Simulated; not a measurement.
# PdI, PBE: a self-consistent calculation at fixed positions

Program: an electronic-structure code (development build), plane waves with its own PAW datasets. The cell is a known structure type with other elements put in, at an estimated volume. It was generated, and needn't be a real material.

## Input

Lengths are in Å, energies in eV and positions fractional. Keys for the starting density, mixing and convergence are left out.

```yaml
crystal:
  lattice:
    - [3.94436, 0.0, 0.0]
    - [0.0, 3.94436, 0.0]
    - [0.0, 0.0, 3.94436]
  atoms:
    - { symbol: Pd, position: [0.0, 0.0, 0.0] }
    - { symbol: I, position: [0.5, 0.5, 0.5] }
kpoints:
  mp_grid: { grid: [5, 5, 5], shift: [0.5, 0.5, 0.5] }
magnetization:
  spin_polarized: false
scf:
  occupations: { method: fermi_dirac }
  lower_state_search: "off"
hamiltonian:
  pseudopotentials: { kind: paw }
  xc: pbe
basis:
  ecutwfc: 420
```

## Result

- Free energy: -14484.5543 eV per cell, -7242.2772 eV per atom (its zero depends on the PAW datasets)
- Energy extrapolated to zero smearing: -14484.4939 eV per cell
- Valence electrons: 35
- k-points at the start of the run: 10
- Spin: not polarised

Electrons near each atom are the smooth valence density's integral over a sphere (radii in Å: Pd 1.40, I 1.40). The spheres may overlap, only waves up to 11 Å⁻¹ are summed, and the values aren't ionic charges.

| Atom | Electrons |
|---|---|
| Pd 1 | 16.80 |
| I 2 | 14.93 |

Long-wave Fourier components of the smooth valence density, as its integral over the cell times exp(-iG·r), in electrons:

| h k l | d, Å | Re | Im |
|---|---|---|---|
| 0 0 1 | 3.944 | 1.56 | 0.00 |
| 0 1 0 | 3.944 | 1.56 | 0.00 |
| 1 0 0 | 3.944 | 1.56 | 0.00 |
| 0 1 1 | 2.789 | 20.4 | 0.00 |
| 0 1 -1 | 2.789 | 20.4 | 0.00 |
| 1 0 1 | 2.789 | 20.4 | 0.00 |
| 1 0 -1 | 2.789 | 20.4 | 0.00 |
| 1 1 0 | 2.789 | 20.4 | 0.00 |
| 1 -1 0 | 2.789 | 20.4 | 0.00 |
| 1 1 1 | 2.277 | 1.33 | 0.00 |
| 1 1 -1 | 2.277 | 1.33 | 0.00 |
| 1 -1 1 | 2.277 | 1.33 | 0.00 |
| 1 -1 -1 | 2.277 | 1.33 | 0.00 |
| 0 0 2 | 1.972 | 13.7 | 0.00 |

This state isn't known to be the ground state.
